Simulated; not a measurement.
# Te4Co4P4, r2SCAN: a self-consistent calculation at fixed positions

Program: an electronic-structure code (development build), plane waves with its own PAW datasets. The cell is a known structure type with other elements put in, then strained and with its atoms displaced. It was generated, and needn't be a real material.

## Input

Lengths are in Å, energies in eV and positions fractional. Keys for the starting density, mixing and convergence are left out.

```yaml
crystal:
  lattice:
    - [6.814672, 0.073293, -0.156634]
    - [0.044274, 3.930317, -0.028173]
    - [-0.180376, -0.053708, 7.929109]
  atoms:
    - { symbol: Te, position: [0.028156, 0.257637, 0.822993] }
    - { symbol: Te, position: [0.466989, 0.754129, 0.322751] }
    - { symbol: Te, position: [0.525869, 0.237742, 0.677282] }
    - { symbol: Te, position: [0.976426, 0.745077, 0.183749] }
    - { symbol: Co, position: [0.15299, 0.254872, 0.444112] }
    - { symbol: Co, position: [0.355466, 0.74812, 0.935078] }
    - { symbol: Co, position: [0.640105, 0.242616, 0.062405] }
    - { symbol: Co, position: [0.856206, 0.749042, 0.558979] }
    - { symbol: P, position: [0.271105, 0.243817, 0.138785] }
    - { symbol: P, position: [0.233343, 0.754365, 0.627814] }
    - { symbol: P, position: [0.771993, 0.247228, 0.374854] }
    - { symbol: P, position: [0.733928, 0.744952, 0.872195] }
kpoints:
  mp_grid: { grid: [3, 5, 3], shift: [0.0, 0.5, 0.0] }
magnetization:
  spin_polarized: false
scf:
  occupations: { method: gaussian, width: 0.019 }
  lower_state_search: "off"
hamiltonian:
  pseudopotentials: { kind: paw }
  xc: r2scan
basis:
  ecutwfc: 500
```

## Result

- Free energy: -51532.9675 eV per cell, -4294.4140 eV per atom (its zero depends on the PAW datasets)
- Energy extrapolated to zero smearing: -51532.9655 eV per cell
- Valence electrons: 152
- k-points at the start of the run: 23
- Spin: not polarised

Electrons near each atom are the smooth valence density's integral over a sphere (radii in Å: Te 1.40, Co 1.39, P 1.39). The spheres may overlap, only waves up to 11 Å⁻¹ are summed, and the values aren't ionic charges.

| Atom | Electrons |
|---|---|
| Te 1 | 14.02 |
| Te 2 | 14.04 |
| Te 3 | 14.03 |
| Te 4 | 14.02 |
| Co 5 | 16.44 |
| Co 6 | 16.35 |
| Co 7 | 16.35 |
| Co 8 | 16.40 |
| P 9 | 4.52 |
| P 10 | 4.54 |
| P 11 | 4.50 |
| P 12 | 4.49 |

Long-wave Fourier components of the smooth valence density, as its integral over the cell times exp(-iG·r), in electrons:

| h k l | d, Å | Re | Im |
|---|---|---|---|
| 0 0 1 | 7.922 | -1.25 | 0.13 |
| 1 0 0 | 6.808 | -0.80 | -1.85 |
| 1 0 -1 | 5.284 | -13.5 | 0.53 |
| 1 0 1 | 5.051 | -13.6 | 0.61 |
| 0 0 2 | 3.961 | 11.8 | 0.58 |
| 0 1 0 | 3.929 | 0.39 | 0.05 |
| 0 1 -1 | 3.539 | -11.2 | -0.28 |
| 0 1 1 | 3.502 | 11.1 | -0.22 |
| 1 0 -2 | 3.494 | -26.4 | 0.10 |
| 1 1 0 | 3.435 | -2.62 | 1.83 |
| 2 0 0 | 3.404 | 16.6 | 0.85 |
| 1 -1 0 | 3.372 | -2.23 | -0.20 |
| 1 0 2 | 3.358 | 25.6 | 0.27 |
| 1 1 -1 | 3.192 | 28.8 | 0.31 |

This state isn't known to be the ground state.
